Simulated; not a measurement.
# O10La3Re2, r2SCAN: a self-consistent calculation at fixed positions

Program: an electronic-structure code (development build), plane waves with its own PAW datasets. The cell is a slab in vacuum. It was generated, and needn't be a real material.

## Input

Lengths are in Å, energies in eV and positions fractional. Keys for the starting density, mixing and convergence are left out.

```yaml
crystal:
  lattice:
    - [7.336618, 0.0, 0.0]
    - [1.891871, -5.374904, 0.0]
    - [0.0, 0.0, 12.508293]
  atoms:
    - { symbol: O, position: [0.555845, 0.733617, 0.06598] }
    - { symbol: O, position: [0.749456, 0.243517, 0.358782] }
    - { symbol: O, position: [0.82124, 0.870692, 0.179043] }
    - { symbol: O, position: [0.465446, 0.078742, 0.233134] }
    - { symbol: La, position: [0.746814, 0.60791, 0.313184] }
    - { symbol: La, position: [0.580787, 0.22481, 0.089746] }
    - { symbol: O, position: [0.05559, 0.81095, 0.379052] }
    - { symbol: O, position: [0.436709, 0.512084, 0.271679] }
    - { symbol: O, position: [0.249009, 0.132076, 0.053695] }
    - { symbol: O, position: [0.899226, 0.390934, 0.146117] }
    - { symbol: La, position: [0.132774, 0.986631, 0.215286] }
    - { symbol: Re, position: [0.869157, 0.632942, 0.053253] }
    - { symbol: Re, position: [0.438219, 0.26444, 0.377385] }
    - { symbol: O, position: [0.116229, 0.625713, 0.063125] }
    - { symbol: O, position: [0.155375, 0.281324, 0.34615] }
kpoints:
  mp_grid: { grid: [3, 4, 1], shift: [0.0, 0.0, 0.0] }
magnetization:
  spin_polarized: false
scf:
  occupations: { method: fermi_dirac }
  lower_state_search: "off"
hamiltonian:
  pseudopotentials: { kind: paw }
  xc: r2scan
basis:
  ecutwfc: 500
```

## Result

- Free energy: -46235.8506 eV per cell, -3082.3900 eV per atom (its zero depends on the PAW datasets)
- Energy extrapolated to zero smearing: -46235.6139 eV per cell
- Valence electrons: 123
- k-points at the start of the run: 7
- Spin: not polarised

Electrons near each atom are the smooth valence density's integral over a sphere (radii in Å: O 0.95, La 1.40, Re 1.40). The spheres may overlap, only waves up to 11 Å⁻¹ are summed, and the values aren't ionic charges.

| Atom | Electrons |
|---|---|
| O 1 | 5.48 |
| O 2 | 5.58 |
| O 3 | 5.69 |
| O 4 | 5.63 |
| La 5 | 8.22 |
| La 6 | 8.10 |
| O 7 | 5.39 |
| O 8 | 5.63 |
| O 9 | 5.44 |
| O 10 | 5.83 |
| La 11 | 8.13 |
| Re 12 | 14.30 |
| Re 13 | 13.41 |
| O 14 | 5.63 |
| O 15 | 5.54 |

Long-wave Fourier components of the smooth valence density, as the integral over the cell of the density times exp(-iG·r), in electrons:

| h k l | d, Å | Re | Im |
|---|---|---|---|
| 0 0 1 | 12.508 | 21.2 | -81.7 |
| 1 0 0 | 6.920 | -1.03 | 7.07 |
| 0 0 2 | 6.254 | -6.34 | -4.98 |
| 1 0 1 | 6.055 | 12.4 | 11.4 |
| 1 0 -1 | 6.055 | 4.47 | 5.52 |
| 0 1 0 | 5.375 | -6.54 | -7.10 |
| 1 1 0 | 5.154 | -16.7 | 8.90 |
| 0 1 1 | 4.938 | -11.6 | 16.7 |
| 0 1 -1 | 4.938 | 5.22 | 14.6 |
| 1 1 1 | 4.766 | -10.2 | -1.78 |
| 1 1 -1 | 4.766 | -20.5 | -13.7 |
| 1 0 2 | 4.640 | 14.1 | -7.69 |
| 1 0 -2 | 4.640 | -3.49 | 10.4 |
| 0 0 3 | 4.169 | 24.2 | -28.5 |

This state isn't known to be the ground state.
